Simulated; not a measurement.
# La2Ag2O4, r2SCAN: a self-consistent calculation at fixed positions

Program: an electronic-structure code (development build), plane waves with its own PAW datasets. The cell is a known structure type with other elements put in, at an estimated volume. It was generated, and needn't be a real material.

## Input

Lengths are in Å, energies in eV and positions fractional. Keys for the starting density, mixing and convergence are left out.

```yaml
crystal:
  lattice:
    - [3.645779, 0.0, 0.0]
    - [-1.822889, 3.157339, 0.0]
    - [0.0, 0.0, 12.895528]
  atoms:
    - { symbol: La, position: [0.0, 0.0, 0.0] }
    - { symbol: La, position: [0.0, 0.0, 0.5] }
    - { symbol: Ag, position: [0.3333, 0.6667, 0.25] }
    - { symbol: Ag, position: [0.6666, 0.3333, 0.75] }
    - { symbol: O, position: [0.3333, 0.6667, 0.0834] }
    - { symbol: O, position: [0.6666, 0.3333, 0.5834] }
    - { symbol: O, position: [0.3333, 0.6667, 0.4166] }
    - { symbol: O, position: [0.6667, 0.3334, 0.9166] }
kpoints:
  mp_grid: { grid: [6, 6, 2], shift: [0.0, 0.0, 0.5] }
magnetization:
  spin_polarized: false
scf:
  occupations: { method: fermi_dirac }
  lower_state_search: "off"
hamiltonian:
  pseudopotentials: { kind: paw }
  xc: r2scan
total_charge: -2
basis:
  ecutwfc: 500
```

## Result

- Free energy: -29996.7613 eV per cell, -3749.5952 eV per atom (its zero depends on the PAW datasets)
- Energy extrapolated to zero smearing: -29996.6892 eV per cell
- Valence electrons: 86
- k-points at the start of the run: 36
- Spin: not polarised

Electrons near each atom are the smooth valence density's integral over a sphere (radii in Å: La 1.40, Ag 1.40, O 0.95). The spheres may overlap, only waves up to 11 Å⁻¹ are summed, and the values aren't ionic charges.

| Atom | Electrons |
|---|---|
| La 1 | 8.52 |
| La 2 | 8.52 |
| Ag 3 | 18.15 |
| Ag 4 | 18.15 |
| O 5 | 5.78 |
| O 6 | 5.78 |
| O 7 | 5.78 |
| O 8 | 5.78 |

Long-wave Fourier components of the smooth valence density, as its integral over the cell times exp(-iG·r), in electrons:

| h k l | d, Å | Re | Im |
|---|---|---|---|
| 0 0 2 | 6.448 | -6.09 | 0.00 |
| 0 0 4 | 3.224 | 26.7 | 0.00 |
| 0 1 0 | 3.157 | -13.7 | 0.00 |
| 1 0 0 | 3.157 | -13.7 | -0.01 |
| 1 -1 0 | 3.157 | -13.7 | -0.01 |
| 0 1 1 | 3.067 | 30.2 | 0.00 |
| 0 1 -1 | 3.067 | -30.2 | 0.00 |
| 1 0 1 | 3.067 | -30.2 | -0.01 |
| 1 0 -1 | 3.067 | 30.2 | 0.01 |
| 1 -1 1 | 3.067 | 30.2 | 0.01 |
| 1 -1 -1 | 3.067 | -30.2 | -0.01 |
| 0 1 2 | 2.836 | 15.1 | 0.00 |
| 0 1 -2 | 2.836 | 15.1 | 0.00 |
| 1 0 2 | 2.836 | 15.1 | 0.01 |

This state isn't known to be the ground state.
